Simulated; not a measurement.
# K, a composed functional: a self-consistent calculation at fixed positions

Program: an electronic-structure code (development build), plane waves with its own PAW datasets. The system is an isolated atom, molecule or cluster in a periodic box.

## Input

Lengths are in Å, energies in eV and positions fractional. Keys for the starting density, mixing and convergence are left out.

```yaml
crystal:
  lattice:
    - [9.469468, 0.0, 0.0]
    - [0.0, 11.249318, 0.0]
    - [0.0, 0.0, 11.338068]
  atoms:
    - { symbol: K, position: [0.863172, 0.658801, 0.549672] }
kpoints:
  mp_grid: { grid: [1, 1, 1], shift: [0.0, 0.0, 0.0] }
magnetization:
  spin_polarized: false
scf:
  occupations: { method: fermi_dirac, width: 0.0241 }
  lower_state_search: "off"
hamiltonian:
  pseudopotentials: { kind: paw }
  xc: { exchange: r2scan, correlation: pbesol }
basis:
  ecutwfc: 500
```

## Result

- Free energy: -1544.7047 eV per cell, -1544.7047 eV per atom (its zero depends on the PAW datasets)
- Energy extrapolated to zero smearing: -1544.6880 eV per cell
- Valence electrons: 9
- k-points at the start of the run: 1
- Spin: not polarised

Electrons near each atom are the smooth valence density's integral over a sphere (radii in Å: K 1.40). The spheres may overlap, only waves up to 11 Å⁻¹ are summed, and the values aren't ionic charges.

| Atom | Electrons |
|---|---|
| K 1 | 7.78 |

Long-wave Fourier components of the smooth valence density, as its integral over the cell times exp(-iG·r), in electrons:

| h k l | d, Å | Re | Im |
|---|---|---|---|
| 0 0 1 | 11.338 | -7.94 | 2.56 |
| 0 1 0 | 11.249 | -4.52 | 7.01 |
| 1 0 0 | 9.470 | 5.23 | 6.07 |
| 0 1 1 | 7.986 | 2.02 | -7.58 |
| 0 1 -1 | 7.986 | 6.07 | -4.97 |
| 1 0 1 | 7.268 | -6.50 | -3.97 |
| 1 0 -1 | 7.268 | -2.96 | -7.02 |
| 1 1 0 | 7.245 | -7.54 | 1.05 |
| 1 -1 0 | 7.245 | 2.15 | -7.30 |
| 1 1 1 | 6.105 | 6.55 | -3.17 |
| 1 1 -1 | 6.105 | 7.17 | 1.26 |
| 1 -1 1 | 6.105 | 0.18 | 7.28 |
| 1 -1 -1 | 6.105 | -4.10 | 6.01 |
| 0 0 2 | 5.669 | 5.81 | -4.18 |

This state isn't known to be the ground state.
